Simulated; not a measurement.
# SeO2Tb2, PBE: a self-consistent calculation at fixed positions

Program: an electronic-structure code (development build), plane waves with its own PAW datasets. The cell is a known structure type with other elements put in, then strained and with its atoms displaced. It was generated, and needn't be a real material.

## Input

Lengths are in Å, energies in eV and positions fractional. Keys for the starting density, mixing and convergence are left out.

```yaml
crystal:
  lattice:
    - [1.897808, 3.347374, 0.034401]
    - [-2.019424, 3.417588, 0.098422]
    - [-0.113999, 0.136548, 7.114885]
  atoms:
    - { symbol: Se, position: [0.966333, 0.008274, 0.984648] }
    - { symbol: O, position: [0.37577, 0.224798, 0.619188] }
    - { symbol: O, position: [0.698081, 0.68472, 0.381356] }
    - { symbol: Tb, position: [0.258992, 0.344766, 0.287917] }
    - { symbol: Tb, position: [0.658227, 0.678065, 0.731304] }
kpoints:
  mp_grid: { grid: [5, 5, 3], shift: [0.0, 0.5, 0.5] }
magnetization:
  spin_polarized: false
scf:
  occupations: { method: fermi_dirac }
  lower_state_search: "off"
hamiltonian:
  pseudopotentials: { kind: paw }
  xc: pbe
basis:
  ecutwfc: 420
```

## Result

- Free energy: -26489.1953 eV per cell, -5297.8391 eV per atom (its zero depends on the PAW datasets)
- Energy extrapolated to zero smearing: -26488.4418 eV per cell
- Valence electrons: 66
- k-points at the start of the run: 38
- Spin: not polarised

Electrons near each atom are the smooth valence density's integral over a sphere (radii in Å: Se 1.40, O 0.95, Tb 1.40). The spheres may overlap, only waves up to 11 Å⁻¹ are summed, and the values aren't ionic charges.

| Atom | Electrons |
|---|---|
| Se 1 | 15.11 |
| O 2 | 5.66 |
| O 3 | 5.67 |
| Tb 4 | 16.99 |
| Tb 5 | 16.99 |

Long-wave Fourier components of the smooth valence density, as its integral over the cell times exp(-iG·r), in electrons:

| h k l | d, Å | Re | Im |
|---|---|---|---|
| 0 0 1 | 7.108 | 0.34 | 1.82 |
| 0 0 2 | 3.554 | -11.6 | 5.28 |
| 0 1 0 | 3.439 | -2.10 | -0.08 |
| 1 1 0 | 3.379 | -12.6 | -1.69 |
| 1 0 0 | 3.337 | -1.16 | 1.68 |
| 0 1 1 | 3.155 | -0.03 | 4.97 |
| 1 1 1 | 3.098 | 32.3 | 5.50 |
| 0 1 -1 | 3.041 | 27.8 | -3.38 |
| 1 0 -1 | 3.030 | 31.3 | 8.93 |
| 1 0 1 | 3.011 | -1.12 | -2.80 |
| 1 1 -1 | 3.008 | 6.09 | -2.38 |
| 0 1 2 | 2.532 | 17.1 | -3.82 |
| 1 1 2 | 2.497 | 20.7 | 3.99 |
| 1 0 -2 | 2.442 | 14.7 | -1.55 |

This state isn't known to be the ground state.
